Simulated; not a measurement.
# Pt2MgGe2, a composed functional: a self-consistent calculation at fixed positions

Program: an electronic-structure code (development build), plane waves with its own PAW datasets. The cell is a known structure type with other elements put in, then strained and with its atoms displaced. It was generated, and needn't be a real material.

## Input

Lengths are in Å, energies in eV and positions fractional. Keys for the starting density, mixing and convergence are left out.

```yaml
crystal:
  lattice:
    - [0.022134, 4.052273, -0.015297]
    - [4.054296, 0.022134, -0.027321]
    - [2.070491, 2.055274, -4.836439]
  atoms:
    - { symbol: Pt, position: [0.752937, 0.256249, 0.508172] }
    - { symbol: Pt, position: [0.235408, 0.765381, 0.504255] }
    - { symbol: Mg, position: [0.015098, 0.00205, 0.996947] }
    - { symbol: Ge, position: [0.379745, 0.385411, 0.244244] }
    - { symbol: Ge, position: [0.599602, 0.633889, 0.754881] }
kpoints:
  mp_grid: { grid: [3, 3, 3], shift: [0, 0, 0] }
magnetization:
  spin_polarized: false
scf:
  occupations: { method: fermi_dirac }
hamiltonian:
  pseudopotentials: { kind: paw }
  xc: { preset: r2scan0, exx: 0.288 }
basis:
  ecutwfc: 500
```

## Result

The hybrid ran on the mesh above. Its free energy and density were then corrected to a 5×5×4 mesh, by adding the change that an r2SCAN run showed between the two meshes.

- Free energy: -35596.7741 eV per cell, -7119.3548 eV per atom (its zero depends on the PAW datasets)
- Valence electrons: 74
- k-points at the start of the run: 14
- Spin: not polarised

Electrons near each atom are the smooth valence density's integral over a sphere (radii in Å: Pt 1.40, Mg 1.40, Ge 1.40). The spheres may overlap, only waves up to 11 Å⁻¹ are summed, and the values aren't ionic charges.

| Atom | Electrons |
|---|---|
| Pt 1 | 17.45 |
| Pt 2 | 17.46 |
| Mg 3 | 8.81 |
| Ge 4 | 13.70 |
| Ge 5 | 13.81 |

Long-wave Fourier components of the smooth valence density, as its integral over the cell times exp(-iG·r), in electrons:

| h k l | d, Å | Re | Im |
|---|---|---|---|
| 0 0 1 | 4.815 | -20.1 | 1.32 |
| 0 1 1 | 3.754 | -8.45 | 1.02 |
| 1 0 1 | 3.745 | -8.40 | -1.55 |
| 1 0 0 | 3.725 | -7.56 | -1.77 |
| 0 1 0 | 3.719 | -6.89 | 0.78 |
| 1 1 1 | 2.881 | 4.76 | 1.01 |
| 1 -1 0 | 2.850 | 4.76 | -0.40 |
| 0 1 2 | 2.533 | 18.0 | -0.46 |
| 1 0 2 | 2.525 | 20.4 | 0.46 |
| 1 0 -1 | 2.507 | 16.1 | -0.15 |
| 0 1 -1 | 2.500 | 17.3 | -0.92 |
| 1 1 2 | 2.489 | 23.5 | -2.41 |
| 1 -1 -1 | 2.457 | 25.8 | 2.09 |
| 1 1 0 | 2.457 | 25.6 | -1.25 |

This state isn't known to be the ground state.
